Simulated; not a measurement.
# Ag6Se4Rb2, a composed functional: a self-consistent calculation at fixed positions

Program: an electronic-structure code (development build), plane waves with its own PAW datasets. The cell is a slab in vacuum. It was generated, and needn't be a real material.

## Input

Lengths are in Å, energies in eV and positions fractional. Keys for the starting density, mixing and convergence are left out.

```yaml
crystal:
  lattice:
    - [4.431988, 0.0, 0.0]
    - [-0.273746, -9.103435, 0.0]
    - [0.0, 0.0, 24.32936713]
  atoms:
    - { symbol: Ag, position: [0.546896, 0.914362, 0.59446202] }
    - { symbol: Ag, position: [0.596661, 0.634159, 0.51936139] }
    - { symbol: Se, position: [0.088519, 0.081385, 0.563575] }
    - { symbol: Se, position: [0.081332, 0.476755, 0.54551056] }
    - { symbol: Ag, position: [0.041207, 0.72056, 0.62371595] }
    - { symbol: Ag, position: [0.090022, 0.857592, 0.50063306] }
    - { symbol: Ag, position: [0.65601, 0.597491, 0.34937202] }
    - { symbol: Ag, position: [0.130556, 0.553691, 0.43216223] }
    - { symbol: Se, position: [0.140219, 0.324707, 0.36617262] }
    - { symbol: Se, position: [0.607868, 0.799532, 0.42652751] }
    - { symbol: Rb, position: [0.516086, 0.331551, 0.65062799] }
    - { symbol: Rb, position: [0.613643, 0.208562, 0.4750412] }
kpoints:
  mp_grid: { grid: [4, 2, 1], shift: [0.0, 0.0, 0.0] }
magnetization:
  spin_polarized: false
scf:
  occupations: { method: fermi_dirac }
  lower_state_search: "off"
hamiltonian:
  pseudopotentials: { kind: paw }
  xc: { exchange: r2scan, correlation: pbe }
efield:
  axis: 3
  dipole_correction: true
  amplitude: -0.256
basis:
  ecutwfc: 500
```

## Result

- Free energy: -74087.8032 eV per cell, -6173.9836 eV per atom (its zero depends on the PAW datasets)
- Energy extrapolated to zero smearing: -74087.7111 eV per cell
- Valence electrons: 196
- k-points at the start of the run: 6
- Spin: not polarised

Electrons near each atom are the smooth valence density's integral over a sphere (radii in Å: Ag 1.40, Se 1.40, Rb 1.40). The spheres may overlap, only waves up to 11 Å⁻¹ are summed, and the values aren't ionic charges.

| Atom | Electrons |
|---|---|
| Ag 1 | 17.92 |
| Ag 2 | 17.99 |
| Se 3 | 15.02 |
| Se 4 | 14.97 |
| Ag 5 | 17.86 |
| Ag 6 | 17.96 |
| Ag 7 | 17.82 |
| Ag 8 | 17.93 |
| Se 9 | 14.78 |
| Se 10 | 14.93 |
| Rb 11 | 7.45 |
| Rb 12 | 7.48 |

Long-wave Fourier components of the smooth valence density, as its integral over the cell times exp(-iG·r), in electrons:

| h k l | d, Å | Re | Im |
|---|---|---|---|
| 0 0 1 | 24.329 | -164 | 0.57 |
| 0 0 2 | 12.165 | 87.1 | -5.94 |
| 0 1 0 | 9.103 | -26.1 | 47.4 |
| 0 1 1 | 8.526 | 12.6 | -17.9 |
| 0 1 -1 | 8.526 | 21.5 | -66.5 |
| 0 0 3 | 8.110 | -12.0 | 15.4 |
| 0 1 2 | 7.288 | 8.52 | -5.61 |
| 0 1 -2 | 7.288 | -4.67 | 63.3 |
| 0 0 4 | 6.082 | -25.8 | -22.5 |
| 0 1 3 | 6.055 | -17.8 | 13.3 |
| 0 1 -3 | 6.055 | -10.2 | -39.0 |
| 0 1 4 | 5.057 | 4.44 | -6.51 |
| 0 1 -4 | 5.057 | 13.8 | 7.50 |
| 0 0 5 | 4.866 | 21.9 | 20.8 |

This state isn't known to be the ground state.
